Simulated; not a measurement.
# O12Ti4Mn4, PBE +U: a self-consistent calculation at fixed positions

Program: an electronic-structure code (development build), plane waves with its own PAW datasets. The cell is a known structure type with other elements put in, at an estimated volume. It was generated, and needn't be a real material.

## Input

Lengths are in Å, energies in eV and positions fractional. Keys for the starting density, mixing and convergence are left out.

```yaml
crystal:
  lattice:
    - [2.36474566, -4.53103542, 0.0]
    - [0.0, 2.88259284, -4.22054234]
    - [6.31708873, 9.06207084, 0.0]
  atoms:
    - { symbol: O, position: [0.53, 0.785, 0.335] }
    - { symbol: O, position: [0.53, 0.785, 0.835] }
    - { symbol: O, position: [0.215, 0.075, 0.335] }
    - { symbol: O, position: [0.215, 0.075, 0.835] }
    - { symbol: O, position: [0.925, 0.47, 0.335] }
    - { symbol: O, position: [0.925, 0.47, 0.835] }
    - { symbol: O, position: [0.47, 0.215, 0.165] }
    - { symbol: O, position: [0.47, 0.215, 0.665] }
    - { symbol: O, position: [0.785, 0.925, 0.165] }
    - { symbol: O, position: [0.785, 0.925, 0.665] }
    - { symbol: O, position: [0.075, 0.53, 0.165] }
    - { symbol: O, position: [0.075, 0.53, 0.665] }
    - { symbol: Ti, position: [0.142, 0.858, 0.213] }
    - { symbol: Ti, position: [0.142, 0.858, 0.713] }
    - { symbol: Ti, position: [0.858, 0.142, 0.287] }
    - { symbol: Ti, position: [0.858, 0.142, 0.787] }
    - { symbol: Mn, position: [0.352, 0.648, 0.028] }
    - { symbol: Mn, position: [0.352, 0.648, 0.528] }
    - { symbol: Mn, position: [0.648, 0.352, 0.472] }
    - { symbol: Mn, position: [0.648, 0.352, 0.972] }
kpoints:
  mp_grid: { grid: [4, 4, 2], shift: [0.0, 0.0, 0.5] }
magnetization:
  spin_polarized: true
scf:
  occupations: { method: cold, width: 0.0135 }
hamiltonian:
  pseudopotentials: { kind: paw }
  xc: pbe
  hubbard:
    projectors: atomic
    sites:
      - { species: Mn, l: d, u_eff: 2.85 }
      - { species: Ti, l: d, u_eff: 5.44 }
basis:
  ecutwfc: 420
```

## Result

- Free energy: -32384.0539 eV per cell, -1619.2027 eV per atom (its zero depends on the PAW datasets)
- Energy extrapolated to zero smearing: -32384.0539 eV per cell
- Valence electrons: 180
- k-points at the start of the run: 16 (the crystal's symmetry wasn't imposed)
- Spin: collinear
- Total spin moment of the cell: about 0.0 μB

Electrons near each atom are the smooth valence density's integral over a sphere (radii in Å: O 0.95, Ti 1.40, Mn 1.40). The spheres may overlap, only waves up to 11 Å⁻¹ are summed, and the values aren't ionic charges. The spin moments are the program's own, from other spheres that don't overlap.

| Atom | Electrons | Spin moment, μB |
|---|---|---|
| O 1 | 5.83 | 0.00 |
| O 2 | 5.83 | 0.00 |
| O 3 | 5.83 | 0.00 |
| O 4 | 5.83 | 0.00 |
| O 5 | 5.83 | 0.00 |
| O 6 | 5.83 | 0.00 |
| O 7 | 5.83 | 0.00 |
| O 8 | 5.83 | 0.00 |
| O 9 | 5.83 | 0.00 |
| O 10 | 5.83 | 0.00 |
| O 11 | 5.83 | 0.00 |
| O 12 | 5.83 | 0.00 |
| Ti 13 | 13.01 | -0.01 |
| Ti 14 | 13.01 | -0.01 |
| Ti 15 | 13.01 | 0.01 |
| Ti 16 | 13.01 | 0.01 |
| Mn 17 | 13.93 | 4.21 |
| Mn 18 | 13.93 | 4.21 |
| Mn 19 | 13.93 | -4.21 |
| Mn 20 | 13.93 | -4.21 |

Long-wave Fourier components of the smooth valence density, as its integral over the cell times exp(-iG·r), in electrons:

| h k l | d, Å | Re | Im |
|---|---|---|---|
| 0 0 2 | 4.669 | -18.0 | 0.00 |
| 0 1 0 | 4.221 | -4.06 | 0.00 |
| 1 0 0 | 4.221 | -4.06 | 0.00 |
| 1 -1 -2 | 4.221 | -4.06 | 0.00 |
| 0 1 2 | 3.742 | -27.4 | 0.00 |
| 1 0 -2 | 3.742 | -27.4 | 0.00 |
| 1 -1 0 | 3.742 | -27.4 | 0.00 |
| 0 1 -2 | 2.746 | -53.1 | 0.00 |
| 1 0 2 | 2.746 | -53.1 | 0.00 |
| 1 -1 -4 | 2.746 | -53.1 | 0.00 |
| 1 1 0 | 2.555 | 39.0 | 0.00 |
| 1 -2 -2 | 2.555 | 39.0 | 0.00 |
| 2 -1 -2 | 2.555 | 39.0 | 0.00 |
| 1 -1 2 | 2.367 | -0.59 | 0.00 |

This state isn't known to be the ground state.
